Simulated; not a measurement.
# Pd2Ti4, a composed functional: a self-consistent calculation at fixed positions

Program: an electronic-structure code (development build), plane waves with its own PAW datasets. The cell is strained, with displaced atoms. It was generated, and needn't be a real material.

## Input

Lengths are in Å, energies in eV and positions fractional. Keys for the starting density, mixing and convergence are left out.

```yaml
crystal:
  lattice:
    - [-0.089505, 6.167552, -0.039844]
    - [3.19533, -0.044752, 0.042751]
    - [1.505739, 1.551922, -5.028344]
  atoms:
    - { symbol: Pd, position: [0.009214, 0.009898, 0.99675] }
    - { symbol: Pd, position: [0.503391, 0.002064, 0.001019] }
    - { symbol: Ti, position: [0.16434, 0.342419, 0.320744] }
    - { symbol: Ti, position: [0.667393, 0.332741, 0.329884] }
    - { symbol: Ti, position: [0.343253, 0.656394, 0.673419] }
    - { symbol: Ti, position: [0.827456, 0.663651, 0.676042] }
kpoints:
  mp_grid: { grid: [3, 6, 4], shift: [0.0, 0.5, 0.5] }
magnetization:
  spin_polarized: false
scf:
  occupations: { method: fermi_dirac }
  lower_state_search: "off"
hamiltonian:
  pseudopotentials: { kind: paw }
  xc:
    exchange: { pbe: { weight: 1.0, kappa: 0.993, mu: 0.2423 } }
    correlation: lyp
basis:
  ecutwfc: 420
```

## Result

- Free energy: -24018.9679 eV per cell, -4003.1613 eV per atom (its zero depends on the PAW datasets)
- Energy extrapolated to zero smearing: -24018.8893 eV per cell
- Valence electrons: 84
- k-points at the start of the run: 36
- Spin: not polarised

Electrons near each atom are the smooth valence density's integral over a sphere (radii in Å: Pd 1.40, Ti 1.40). The spheres may overlap, only waves up to 11 Å⁻¹ are summed, and the values aren't ionic charges.

| Atom | Electrons |
|---|---|
| Pd 1 | 17.43 |
| Pd 2 | 17.46 |
| Ti 3 | 10.91 |
| Ti 4 | 10.94 |
| Ti 5 | 10.93 |
| Ti 6 | 10.93 |

Long-wave Fourier components of the smooth valence density, as its integral over the cell times exp(-iG·r), in electrons:

| h k l | d, Å | Re | Im |
|---|---|---|---|
| 1 0 0 | 5.875 | -0.73 | 0.05 |
| 0 0 1 | 5.038 | 12.5 | 0.23 |
| 1 0 1 | 4.570 | 0.00 | -1.66 |
| 1 0 -1 | 3.355 | 1.00 | -0.49 |
| 0 1 0 | 3.068 | 8.05 | -1.02 |
| 0 1 1 | 3.021 | 8.45 | -0.83 |
| 2 0 1 | 2.958 | 7.00 | -1.51 |
| 2 0 0 | 2.938 | 9.05 | -1.78 |
| 1 -1 0 | 2.852 | 0.41 | 0.87 |
| 1 1 1 | 2.770 | 0.09 | -0.47 |
| 1 0 2 | 2.621 | -0.40 | 0.71 |
| 1 -1 -1 | 2.610 | -0.01 | -1.33 |
| 1 1 0 | 2.604 | -0.05 | -0.96 |
| 0 0 2 | 2.519 | 5.37 | 0.27 |

This state isn't known to be the ground state.
